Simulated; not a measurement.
# Ca4Si4, r2SCAN: a self-consistent calculation at fixed positions

Program: an electronic-structure code (development build), plane waves with its own PAW datasets. The cell is a known structure type with other elements put in, at an estimated volume. It was generated, and needn't be a real material.

## Input

Lengths are in Å, energies in eV and positions fractional. Keys for the starting density, mixing and convergence are left out.

```yaml
crystal:
  lattice:
    - [6.851493, 0.0, 0.0]
    - [0.0, 6.254934, 0.0]
    - [0.0, 0.0, 3.777091]
  atoms:
    - { symbol: Ca, position: [0.19, 0.007, 0.25] }
    - { symbol: Ca, position: [0.81, 0.993, 0.75] }
    - { symbol: Ca, position: [0.69, 0.493, 0.75] }
    - { symbol: Ca, position: [0.31, 0.507, 0.25] }
    - { symbol: Si, position: [0.57, 0.19, 0.25] }
    - { symbol: Si, position: [0.43, 0.81, 0.75] }
    - { symbol: Si, position: [0.07, 0.31, 0.75] }
    - { symbol: Si, position: [0.93, 0.69, 0.25] }
kpoints:
  mp_grid: { grid: [3, 3, 5], shift: [0.0, 0.5, 0.0] }
magnetization:
  spin_polarized: false
scf:
  occupations: { method: fermi_dirac }
  lower_state_search: "off"
hamiltonian:
  pseudopotentials: { kind: paw }
  xc: r2scan
basis:
  ecutwfc: 500
```

## Result

- Free energy: -9837.9824 eV per cell, -1229.7478 eV per atom (its zero depends on the PAW datasets)
- Energy extrapolated to zero smearing: -9837.8596 eV per cell
- Valence electrons: 56
- k-points at the start of the run: 12
- Spin: not polarised

Electrons near each atom are the smooth valence density's integral over a sphere (radii in Å: Ca 1.40, Si 1.40). The spheres may overlap, only waves up to 11 Å⁻¹ are summed, and the values aren't ionic charges.

| Atom | Electrons |
|---|---|
| Ca 1 | 8.79 |
| Ca 2 | 8.79 |
| Ca 3 | 8.79 |
| Ca 4 | 8.79 |
| Si 5 | 3.28 |
| Si 6 | 3.28 |
| Si 7 | 3.28 |
| Si 8 | 3.28 |

Long-wave Fourier components of the smooth valence density, as the integral over the cell of the density times exp(-iG·r), in electrons:

| h k l | d, Å | Re | Im |
|---|---|---|---|
| 1 1 0 | 4.619 | 7.76 | 0.00 |
| 1 -1 0 | 4.619 | 7.76 | 0.00 |
| 2 0 0 | 3.426 | -14.5 | 0.00 |
| 1 0 1 | 3.308 | -20.1 | 0.00 |
| 1 0 -1 | 3.308 | 20.1 | 0.00 |
| 0 2 0 | 3.127 | 19.4 | 0.00 |
| 2 1 0 | 3.005 | -3.56 | 0.00 |
| 2 -1 0 | 3.005 | 3.56 | 0.00 |
| 1 1 1 | 2.924 | 3.08 | 0.00 |
| 1 1 -1 | 2.924 | -3.08 | 0.00 |
| 1 -1 1 | 2.924 | -3.08 | 0.00 |
| 1 -1 -1 | 2.924 | 3.08 | 0.00 |
| 1 2 0 | 2.845 | -0.57 | 0.00 |
| 1 -2 0 | 2.845 | 0.57 | 0.00 |

This state isn't known to be the ground state.
